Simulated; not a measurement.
# ZnGeLi2, r2SCAN: a self-consistent calculation at fixed positions

Program: an electronic-structure code (development build), plane waves with its own PAW datasets. The cell matches entry 1528672 of the Crystallography Open Database, at 1.031 times its volume per atom.

## Input

Lengths are in Å, energies in eV and positions fractional. Keys for the starting density, mixing and convergence are left out.

```yaml
crystal:
  lattice:
    - [0.0, 3.087986, 3.087986]
    - [3.087986, 0.0, 3.087986]
    - [3.087986, 3.087986, 0.0]
  atoms:
    - { symbol: Zn, position: [0.75, 0.75, 0.75] }
    - { symbol: Ge, position: [0.5, 0.5, 0.5] }
    - { symbol: Li, position: [0.0, 0.0, 0.0] }
    - { symbol: Li, position: [0.25, 0.25, 0.25] }
kpoints:
  mp_grid: { grid: [5, 5, 5], shift: [0.0, 0.0, 0.0] }
magnetization:
  spin_polarized: false
scf:
  occupations: { method: fermi_dirac }
  lower_state_search: "off"
hamiltonian:
  pseudopotentials: { kind: paw }
  xc: r2scan
basis:
  ecutwfc: 500
```

## Result

- Free energy: -8040.2005 eV per cell, -2010.0501 eV per atom (its zero depends on the PAW datasets)
- Energy extrapolated to zero smearing: -8040.1964 eV per cell
- Valence electrons: 32
- k-points at the start of the run: 10
- Spin: not polarised

Electrons near each atom are the smooth valence density's integral over a sphere (radii in Å: Zn 1.40, Ge 1.40, Li 1.40). The spheres may overlap, only waves up to 11 Å⁻¹ are summed, and the values aren't ionic charges.

| Atom | Electrons |
|---|---|
| Zn 1 | 11.28 |
| Ge 2 | 13.03 |
| Li 3 | 2.70 |
| Li 4 | 2.77 |

Long-wave Fourier components of the smooth valence density, as the integral over the cell of the density times exp(-iG·r), in electrons:

| h k l | d, Å | Re | Im |
|---|---|---|---|
| 0 0 1 | 3.566 | -8.67 | 7.20 |
| 0 1 0 | 3.566 | -8.67 | 7.20 |
| 1 0 0 | 3.566 | -8.67 | 7.20 |
| 1 1 1 | 3.566 | -8.67 | -7.20 |
| 0 1 1 | 3.088 | 1.29 | 0.00 |
| 1 0 1 | 3.088 | 1.29 | 0.00 |
| 1 1 0 | 3.088 | 1.29 | 0.00 |
| 0 1 -1 | 2.183 | 17.6 | 0.00 |
| 1 0 -1 | 2.183 | 17.6 | 0.00 |
| 1 1 2 | 2.183 | 17.6 | 0.00 |
| 1 -1 0 | 2.183 | 17.6 | 0.00 |
| 1 2 1 | 2.183 | 17.6 | 0.00 |
| 2 1 1 | 2.183 | 17.6 | 0.00 |
| 0 1 2 | 1.862 | -5.36 | -4.54 |

This state isn't known to be the ground state.
